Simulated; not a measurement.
# BrBi2O4Yb, PBE: a self-consistent calculation at fixed positions

Program: an electronic-structure code (development build), plane waves with its own PAW datasets. The cell matches entry 1526529 of the Crystallography Open Database, at 1.048 times its volume per atom.

## Input

Lengths are in Å, energies in eV and positions fractional. Keys for the starting density, mixing and convergence are left out.

```yaml
crystal:
  lattice:
    - [3.909358, 0.0, 0.0]
    - [0.0, 3.909358, 0.0]
    - [0.0, 0.0, 9.273413]
  atoms:
    - { symbol: Br, position: [0.0, 0.0, 0.5] }
    - { symbol: Bi, position: [0.5, 0.5, 0.7293] }
    - { symbol: Bi, position: [0.5, 0.5, 0.2707] }
    - { symbol: O, position: [0.5, 0.0, 0.851] }
    - { symbol: O, position: [0.0, 0.5, 0.851] }
    - { symbol: O, position: [0.5, 0.0, 0.149] }
    - { symbol: O, position: [0.0, 0.5, 0.149] }
    - { symbol: Yb, position: [0.0, 0.0, 0.0] }
kpoints:
  mp_grid: { grid: [5, 5, 2], shift: [0.5, 0.5, 0.5] }
magnetization:
  spin_polarized: false
scf:
  occupations: { method: fermi_dirac }
  lower_state_search: "off"
hamiltonian:
  pseudopotentials: { kind: paw }
  xc: pbe
basis:
  ecutwfc: 420
```

## Result

- Free energy: -43645.3223 eV per cell, -5455.6653 eV per atom (its zero depends on the PAW datasets)
- Energy extrapolated to zero smearing: -43645.1894 eV per cell
- Valence electrons: 85
- k-points at the start of the run: 6
- Spin: not polarised

Electrons near each atom are the smooth valence density's integral over a sphere (radii in Å: Br 1.40, Bi 1.40, O 0.95, Yb 1.40). The spheres may overlap, only waves up to 11 Å⁻¹ are summed, and the values aren't ionic charges.

| Atom | Electrons |
|---|---|
| Br 1 | 6.06 |
| Bi 2 | 12.70 |
| Bi 3 | 12.70 |
| O 4 | 5.66 |
| O 5 | 5.66 |
| O 6 | 5.66 |
| O 7 | 5.66 |
| Yb 8 | 21.98 |

Long-wave Fourier components of the smooth valence density, as its integral over the cell times exp(-iG·r), in electrons:

| h k l | d, Å | Re | Im |
|---|---|---|---|
| 0 0 1 | 9.273 | 26.7 | 0.00 |
| 0 0 2 | 4.637 | -2.82 | 0.00 |
| 0 1 0 | 3.909 | 3.29 | 0.00 |
| 1 0 0 | 3.909 | 3.29 | 0.00 |
| 0 1 1 | 3.602 | 16.7 | 0.00 |
| 0 1 -1 | 3.602 | 16.7 | 0.00 |
| 1 0 1 | 3.602 | 16.7 | 0.00 |
| 1 0 -1 | 3.602 | 16.7 | 0.00 |
| 0 0 3 | 3.091 | 2.39 | 0.00 |
| 0 1 2 | 2.989 | 34.3 | 0.00 |
| 0 1 -2 | 2.989 | 34.3 | 0.00 |
| 1 0 2 | 2.989 | 34.3 | 0.00 |
| 1 0 -2 | 2.989 | 34.3 | 0.00 |
| 1 1 0 | 2.764 | 15.2 | 0.00 |

This state isn't known to be the ground state.
